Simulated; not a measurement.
# Ga9Cs3, BLYP: a self-consistent calculation at fixed positions

Program: an electronic-structure code (development build), plane waves with its own PAW datasets. The cell is a known structure type with other elements put in, at an estimated volume. It was generated, and needn't be a real material.

## Input

Lengths are in Å, energies in eV and positions fractional. Keys for the starting density, mixing and convergence are left out.

```yaml
crystal:
  lattice:
    - [0.0, 6.682393, 0.0]
    - [6.682393, 0.0, 0.0]
    - [3.341197, 3.341197, -7.966812]
  atoms:
    - { symbol: Ga, position: [0.6084, 0.305, 0.7832] }
    - { symbol: Ga, position: [0.695, 0.3916, 0.2168] }
    - { symbol: Ga, position: [0.6084, 0.9118, 0.7832] }
    - { symbol: Ga, position: [0.0882, 0.3916, 0.2168] }
    - { symbol: Ga, position: [0.5, 0.5, 0.0] }
    - { symbol: Ga, position: [0.7792, 0.5726, 0.4416] }
    - { symbol: Ga, position: [0.4274, 0.2208, 0.5584] }
    - { symbol: Ga, position: [0.7792, 0.9858, 0.4416] }
    - { symbol: Ga, position: [0.0142, 0.2208, 0.5584] }
    - { symbol: Cs, position: [0.1278, 0.6278, 0.7444] }
    - { symbol: Cs, position: [0.3722, 0.8722, 0.2556] }
    - { symbol: Cs, position: [0.0, 0.0, 0.0] }
kpoints:
  mp_grid: { grid: [3, 3, 3], shift: [0.0, 0.0, 0.5] }
magnetization:
  spin_polarized: false
scf:
  occupations: { method: fermi_dirac }
  lower_state_search: "off"
hamiltonian:
  pseudopotentials: { kind: paw }
  xc: blyp
basis:
  ecutwfc: 420
```

## Result

- Free energy: -51205.8101 eV per cell, -4267.1508 eV per atom (its zero depends on the PAW datasets)
- Energy extrapolated to zero smearing: -51205.7509 eV per cell
- Valence electrons: 144
- k-points at the start of the run: 6
- Spin: not polarised

Electrons near each atom are the smooth valence density's integral over a sphere (radii in Å: Ga 1.40, Cs 1.40). The spheres may overlap, only waves up to 11 Å⁻¹ are summed, and the values aren't ionic charges.

| Atom | Electrons |
|---|---|
| Ga 1 | 11.91 |
| Ga 2 | 11.91 |
| Ga 3 | 11.91 |
| Ga 4 | 11.91 |
| Ga 5 | 11.96 |
| Ga 6 | 11.82 |
| Ga 7 | 11.82 |
| Ga 8 | 11.82 |
| Ga 9 | 11.82 |
| Cs 10 | 6.69 |
| Cs 11 | 6.69 |
| Cs 12 | 6.71 |

Long-wave Fourier components of the smooth valence density, as its integral over the cell times exp(-iG·r), in electrons:

| h k l | d, Å | Re | Im |
|---|---|---|---|
| 0 0 1 | 7.967 | -16.3 | 0.00 |
| 0 1 0 | 6.162 | -12.0 | -27.1 |
| 0 1 1 | 6.162 | -12.0 | 27.1 |
| 1 0 0 | 6.162 | -12.0 | 27.1 |
| 1 0 1 | 6.162 | -12.0 | -27.1 |
| 1 1 1 | 4.725 | 2.94 | 0.00 |
| 1 -1 0 | 4.725 | 2.94 | 0.00 |
| 0 1 2 | 4.158 | -13.4 | 5.48 |
| 0 1 -1 | 4.158 | -13.4 | -5.48 |
| 1 0 2 | 4.158 | -13.4 | -5.48 |
| 1 0 -1 | 4.158 | -13.4 | 5.48 |
| 1 -1 1 | 4.064 | 2.03 | 0.00 |
| 1 -1 -1 | 4.064 | 2.03 | 0.00 |
| 1 1 0 | 4.064 | 2.03 | 0.00 |

This state isn't known to be the ground state.
